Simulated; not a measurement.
# V2Te2, a composed functional: a self-consistent calculation at fixed positions

Program: an electronic-structure code (development build), plane waves with its own PAW datasets. The cell matches entry 9008924 of the Crystallography Open Database, at 1.025 times its volume per atom.

## Input

Lengths are in Å, energies in eV and positions fractional. Keys for the starting density, mixing and convergence are left out.

```yaml
crystal:
  lattice:
    - [1.987492, 3.442435, 0.0]
    - [-1.987492, 3.442435, 0.0]
    - [0.0, 0.0, 6.177258]
  atoms:
    - { symbol: V, position: [0.0, 0.0, 0.0] }
    - { symbol: V, position: [0.0, 0.0, 0.5] }
    - { symbol: Te, position: [0.33333, 0.33334, 0.25] }
    - { symbol: Te, position: [0.66666, 0.66667, 0.75] }
kpoints:
  mp_grid: { grid: [3, 3, 2], shift: [0, 0, 0] }
magnetization:
  spin_polarized: false
scf:
  occupations: { method: fermi_dirac }
hamiltonian:
  pseudopotentials: { kind: paw }
  xc: { preset: r2scan0, exx: 0.32 }
basis:
  ecutwfc: 500
```

## Result

The hybrid ran on the mesh above. Its free energy and density were then corrected to a 5×5×3 mesh, by adding the change that an r2SCAN run showed between the two meshes.

- Free energy: -19816.8638 eV per cell, -4954.2160 eV per atom (its zero depends on the PAW datasets)
- Valence electrons: 58
- k-points at the start of the run: 6
- Spin: not polarised

Electrons near each atom are the smooth valence density's integral over a sphere (radii in Å: V 1.40, Te 1.40). The spheres may overlap, only waves up to 11 Å⁻¹ are summed, and the values aren't ionic charges.

| Atom | Electrons |
|---|---|
| V 1 | 12.00 |
| V 2 | 12.00 |
| Te 3 | 14.30 |
| Te 4 | 14.30 |

Long-wave Fourier components of the smooth valence density, as its integral over the cell times exp(-iG·r), in electrons:

| h k l | d, Å | Re | Im |
|---|---|---|---|
| 0 1 0 | 3.442 | 7.70 | 0.00 |
| 1 0 0 | 3.442 | 7.70 | 0.00 |
| 1 1 0 | 3.442 | 7.70 | 0.00 |
| 0 0 2 | 3.089 | -2.49 | 0.00 |
| 0 1 1 | 3.007 | -16.2 | 0.00 |
| 0 1 -1 | 3.007 | 16.2 | 0.00 |
| 1 0 1 | 3.007 | -16.2 | 0.00 |
| 1 0 -1 | 3.007 | 16.2 | 0.00 |
| 1 1 1 | 3.007 | 16.2 | 0.00 |
| 1 1 -1 | 3.007 | -16.2 | 0.00 |
| 0 1 2 | 2.299 | 20.2 | 0.00 |
| 0 1 -2 | 2.299 | 20.2 | 0.00 |
| 1 0 2 | 2.299 | 20.2 | 0.00 |
| 1 0 -2 | 2.299 | 20.2 | 0.00 |

This state isn't known to be the ground state.
